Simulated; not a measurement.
# MnNi, PBE: a self-consistent calculation at fixed positions

Program: an electronic-structure code (development build), plane waves with its own PAW datasets. The cell is a known structure type with other elements put in, at an estimated volume. It was generated, and needn't be a real material.

## Input

Lengths are in Å, energies in eV and positions fractional. Keys for the starting density, mixing and convergence are left out.

```yaml
crystal:
  lattice:
    - [2.52107552, 0.0, 0.0]
    - [-1.26053776, 2.18331545, 0.0]
    - [0.0, 0.0, 4.08414235]
  atoms:
    - { symbol: Mn, position: [0.333333333, 0.666666667, 0.25], spin: 4.24, spin_axis: [0.90674, 0.38376, 0.17477] }
    - { symbol: Ni, position: [0.666666667, 0.333333333, 0.75], spin: 1.89, spin_axis: [-0.90062, -0.06187, 0.43017] }
kpoints:
  mp_grid: { grid: [8, 8, 5], shift: [0.0, 0.0, 0.0] }
magnetization:
  noncollinear: true
  spin_orbit: false
scf:
  occupations: { method: gaussian, width: 0.1033 }
hamiltonian:
  pseudopotentials: { kind: paw }
  xc: pbe
basis:
  ecutwfc: 420
```

## Result

The moments were held by a constraint that the input above leaves out: spin_locking {"lock_directions": true}.

- Free energy: -9738.3610 eV per cell, -4869.1805 eV per atom (its zero depends on the PAW datasets)
- Energy extrapolated to zero smearing: -9738.3533 eV per cell
- Valence electrons: 33
- k-points at the start of the run: 30
- Spin: spinor wavefunctions, with every site's spin moment under 0.01 μB

Electrons near each atom are the smooth valence density's integral over a sphere (radii in Å: Mn 1.40, Ni 1.38). The spheres may overlap, only waves up to 11 Å⁻¹ are summed, and the values aren't ionic charges.

| Atom | Electrons |
|---|---|
| Mn 1 | 14.94 |
| Ni 2 | 18.06 |

Long-wave Fourier components of the smooth valence density, as the integral over the cell of the density times exp(-iG·r), in electrons:

| h k l | d, Å | Re | Im |
|---|---|---|---|
| 0 0 1 | 4.084 | 0.00 | 3.17 |
| 0 1 0 | 2.183 | -9.62 | -2.68 |
| 1 0 0 | 2.183 | -9.62 | 2.68 |
| 1 -1 0 | 2.183 | -9.62 | -2.68 |
| 0 0 2 | 2.042 | -18.2 | 0.00 |
| 0 1 1 | 1.925 | 14.9 | -1.49 |
| 0 1 -1 | 1.925 | -14.9 | 1.49 |
| 1 0 1 | 1.925 | -14.9 | -1.49 |
| 1 0 -1 | 1.925 | 14.9 | 1.49 |
| 1 -1 1 | 1.925 | 14.9 | -1.49 |
| 1 -1 -1 | 1.925 | -14.9 | 1.49 |
| 0 1 2 | 1.491 | 6.45 | 2.27 |
| 0 1 -2 | 1.491 | 6.45 | 2.27 |
| 1 0 2 | 1.491 | 6.45 | -2.27 |
